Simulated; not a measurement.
# Sr4Li4Sb4, r2SCAN: a self-consistent calculation at fixed positions

Program: an electronic-structure code (development build), plane waves with its own PAW datasets. The cell matches entry 1528545 of the Crystallography Open Database, at 0.983 times its volume per atom.

## Input

Lengths are in Å, energies in eV and positions fractional. Keys for the starting density, mixing and convergence are left out.

```yaml
crystal:
  lattice:
    - [7.99791926, 0.0, 0.0]
    - [0.0, 4.78894755, 0.0]
    - [0.0, 0.0, 8.40668457]
  atoms:
    - { symbol: Sr, position: [0.0034, 0.25, 0.2909] }
    - { symbol: Sr, position: [0.4966, 0.75, 0.7909] }
    - { symbol: Sr, position: [0.5034, 0.25, 0.2091] }
    - { symbol: Sr, position: [0.9966, 0.75, 0.7091] }
    - { symbol: Li, position: [0.339, 0.75, 0.4243] }
    - { symbol: Li, position: [0.161, 0.25, 0.9243] }
    - { symbol: Li, position: [0.839, 0.75, 0.0757] }
    - { symbol: Li, position: [0.661, 0.25, 0.5757] }
    - { symbol: Sb, position: [0.2752, 0.25, 0.5927] }
    - { symbol: Sb, position: [0.2248, 0.75, 0.0927] }
    - { symbol: Sb, position: [0.7752, 0.25, 0.9073] }
    - { symbol: Sb, position: [0.7248, 0.75, 0.4073] }
kpoints:
  mp_grid: { grid: [3, 4, 2], shift: [0.0, 0.0, 0.0] }
magnetization:
  spin_polarized: false
scf:
  occupations: { method: fermi_dirac }
  lower_state_search: "off"
hamiltonian:
  pseudopotentials: { kind: paw }
  xc: r2scan
basis:
  ecutwfc: 500
```

## Result

- Free energy: -41051.1322 eV per cell, -3420.9277 eV per atom (its zero depends on the PAW datasets)
- Energy extrapolated to zero smearing: -41051.1316 eV per cell
- Valence electrons: 112
- k-points at the start of the run: 12
- Spin: not polarised

Electrons near each atom are the smooth valence density's integral over a sphere (radii in Å: Sr 1.40, Li 1.40, Sb 1.40). The spheres may overlap, only waves up to 11 Å⁻¹ are summed, and the values aren't ionic charges.

| Atom | Electrons |
|---|---|
| Sr 1 | 8.02 |
| Sr 2 | 8.02 |
| Sr 3 | 8.02 |
| Sr 4 | 8.02 |
| Li 5 | 2.65 |
| Li 6 | 2.65 |
| Li 7 | 2.65 |
| Li 8 | 2.65 |
| Sb 9 | 13.26 |
| Sb 10 | 13.26 |
| Sb 11 | 13.26 |
| Sb 12 | 13.26 |

Long-wave Fourier components of the smooth valence density, as the integral over the cell of the density times exp(-iG·r), in electrons:

| h k l | d, Å | Re | Im |
|---|---|---|---|
| 1 0 1 | 5.795 | 3.71 | 0.00 |
| 1 0 -1 | 5.795 | 3.71 | 0.00 |
| 0 0 2 | 4.203 | 0.92 | 0.00 |
| 0 1 1 | 4.161 | 4.53 | 0.00 |
| 0 1 -1 | 4.161 | -4.53 | 0.00 |
| 2 0 0 | 3.999 | -21.3 | 0.00 |
| 1 0 2 | 3.721 | -32.3 | 0.00 |
| 1 0 -2 | 3.721 | 32.3 | 0.00 |
| 1 1 1 | 3.691 | 28.5 | 0.00 |
| 1 1 -1 | 3.691 | 28.5 | 0.00 |
| 1 -1 1 | 3.691 | -28.5 | 0.00 |
| 1 -1 -1 | 3.691 | -28.5 | 0.00 |
| 2 0 1 | 3.611 | -4.68 | 0.00 |
| 2 0 -1 | 3.611 | 4.68 | 0.00 |

This state isn't known to be the ground state.
